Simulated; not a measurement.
# Sb2Cd2Br2Ga4, PBE: a self-consistent calculation at fixed positions

Program: an electronic-structure code (development build), plane waves with its own PAW datasets. The cell is a known structure type with other elements put in, at an estimated volume. It was generated, and needn't be a real material.

## Input

Lengths are in Å, energies in eV and positions fractional. Keys for the starting density, mixing and convergence are left out.

```yaml
crystal:
  lattice:
    - [0.0, 3.908617, 0.0]
    - [6.432166, -1.954309, 0.0]
    - [0.186084, 0.0, -9.604191]
  atoms:
    - { symbol: Sb, position: [0.28673, 0.57346, 0.31185] }
    - { symbol: Sb, position: [0.71327, 0.42654, 0.68815] }
    - { symbol: Cd, position: [0.0, 0.0, 0.0] }
    - { symbol: Cd, position: [0.0, 0.0, 0.5] }
    - { symbol: Br, position: [0.36487, 0.72974, 0.92411] }
    - { symbol: Br, position: [0.63513, 0.27026, 0.07589] }
    - { symbol: Ga, position: [0.35424, 0.70848, 0.54971] }
    - { symbol: Ga, position: [0.64576, 0.29152, 0.45029] }
    - { symbol: Ga, position: [0.91539, 0.83078, 0.25877] }
    - { symbol: Ga, position: [0.08461, 0.16922, 0.74123] }
kpoints:
  mp_grid: { grid: [5, 3, 2], shift: [0.5, 0.0, 0.0] }
magnetization:
  spin_polarized: false
scf:
  occupations: { method: gaussian, width: 0.1966 }
  lower_state_search: "off"
hamiltonian:
  pseudopotentials: { kind: paw }
  xc: pbe
basis:
  ecutwfc: 420
```

## Result

- Free energy: -50175.4373 eV per cell, -5017.5437 eV per atom (its zero depends on the PAW datasets)
- Energy extrapolated to zero smearing: -50175.3864 eV per cell
- Valence electrons: 136
- k-points at the start of the run: 16
- Spin: not polarised

Electrons near each atom are the smooth valence density's integral over a sphere (radii in Å: Sb 1.40, Cd 1.40, Br 1.40, Ga 1.40). The spheres may overlap, only waves up to 11 Å⁻¹ are summed, and the values aren't ionic charges.

| Atom | Electrons |
|---|---|
| Sb 1 | 13.26 |
| Sb 2 | 13.26 |
| Cd 3 | 18.73 |
| Cd 4 | 18.92 |
| Br 5 | 6.06 |
| Br 6 | 6.06 |
| Ga 7 | 11.98 |
| Ga 8 | 11.98 |
| Ga 9 | 12.03 |
| Ga 10 | 12.03 |

Long-wave Fourier components of the smooth valence density, as its integral over the cell times exp(-iG·r), in electrons:

| h k l | d, Å | Re | Im |
|---|---|---|---|
| 0 0 1 | 9.604 | -24.2 | 0.00 |
| 0 1 0 | 6.431 | 16.6 | 0.00 |
| 0 1 1 | 5.392 | 30.5 | 0.00 |
| 0 1 -1 | 5.296 | -6.28 | 0.00 |
| 0 0 2 | 4.802 | 18.4 | 0.00 |
| 0 1 2 | 3.884 | 25.9 | 0.00 |
| 0 1 -2 | 3.812 | 33.1 | 0.00 |
| 1 -1 0 | 3.740 | 25.5 | 0.00 |
| 1 0 0 | 3.740 | 25.5 | 0.00 |
| 1 -1 -1 | 3.491 | 7.04 | 0.00 |
| 1 0 1 | 3.491 | 7.04 | 0.00 |
| 1 0 -1 | 3.478 | 8.58 | 0.00 |
| 1 -1 1 | 3.478 | 8.57 | 0.00 |
| 0 2 0 | 3.216 | 6.94 | 0.00 |

This state isn't known to be the ground state.
